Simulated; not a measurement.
# Pd2TbP2, a composed functional: a self-consistent calculation at fixed positions

Program: an electronic-structure code (development build), plane waves with its own PAW datasets. The cell is a known structure type with other elements put in, at an estimated volume. It was generated, and needn't be a real material.

## Input

Lengths are in Å, energies in eV and positions fractional. Keys for the starting density, mixing and convergence are left out.

```yaml
crystal:
  lattice:
    - [0.0, 4.034544, 0.0]
    - [4.034544, 0.0, 0.0]
    - [2.017272, 2.017272, -4.880388]
  atoms:
    - { symbol: Pd, position: [0.75, 0.25, 0.5] }
    - { symbol: Pd, position: [0.25, 0.75, 0.5] }
    - { symbol: Tb, position: [0.0, 0.0, 0.0] }
    - { symbol: P, position: [0.376, 0.376, 0.248] }
    - { symbol: P, position: [0.624, 0.624, 0.752] }
kpoints:
  mp_grid: { grid: [5, 5, 4], shift: [0.0, 0.0, 0.0] }
magnetization:
  spin_polarized: false
scf:
  occupations: { method: fermi_dirac }
  lower_state_search: "off"
hamiltonian:
  pseudopotentials: { kind: paw }
  xc: { exchange: { pbe: 0.7, slater: 0.3 }, correlation: pbesol }
basis:
  ecutwfc: 420
```

## Result

- Free energy: -25215.0438 eV per cell, -5043.0088 eV per atom (its zero depends on the PAW datasets)
- Energy extrapolated to zero smearing: -25214.6293 eV per cell
- Valence electrons: 65
- k-points at the start of the run: 33
- Spin: not polarised

Electrons near each atom are the smooth valence density's integral over a sphere (radii in Å: Pd 1.40, Tb 1.40, P 1.39). The spheres may overlap, only waves up to 11 Å⁻¹ are summed, and the values aren't ionic charges.

| Atom | Electrons |
|---|---|
| Pd 1 | 17.79 |
| Pd 2 | 17.79 |
| Tb 3 | 16.91 |
| P 4 | 5.05 |
| P 5 | 5.05 |

Long-wave Fourier components of the smooth valence density, as its integral over the cell times exp(-iG·r), in electrons:

| h k l | d, Å | Re | Im |
|---|---|---|---|
| 0 0 1 | 4.880 | -14.7 | 0.00 |
| 0 1 0 | 3.729 | 9.82 | 0.00 |
| 0 1 1 | 3.729 | 9.82 | 0.00 |
| 1 0 0 | 3.729 | 9.82 | 0.00 |
| 1 0 1 | 3.729 | 9.82 | 0.00 |
| 1 1 1 | 2.853 | -8.09 | 0.00 |
| 1 -1 0 | 2.853 | -8.09 | 0.00 |
| 0 1 2 | 2.533 | 11.6 | 0.00 |
| 0 1 -1 | 2.533 | 11.6 | 0.00 |
| 1 0 2 | 2.533 | 11.6 | 0.00 |
| 1 0 -1 | 2.533 | 11.6 | 0.00 |
| 1 1 0 | 2.463 | 29.2 | 0.00 |
| 1 1 2 | 2.463 | 29.2 | 0.00 |
| 1 -1 1 | 2.463 | 29.2 | 0.00 |

This state isn't known to be the ground state.
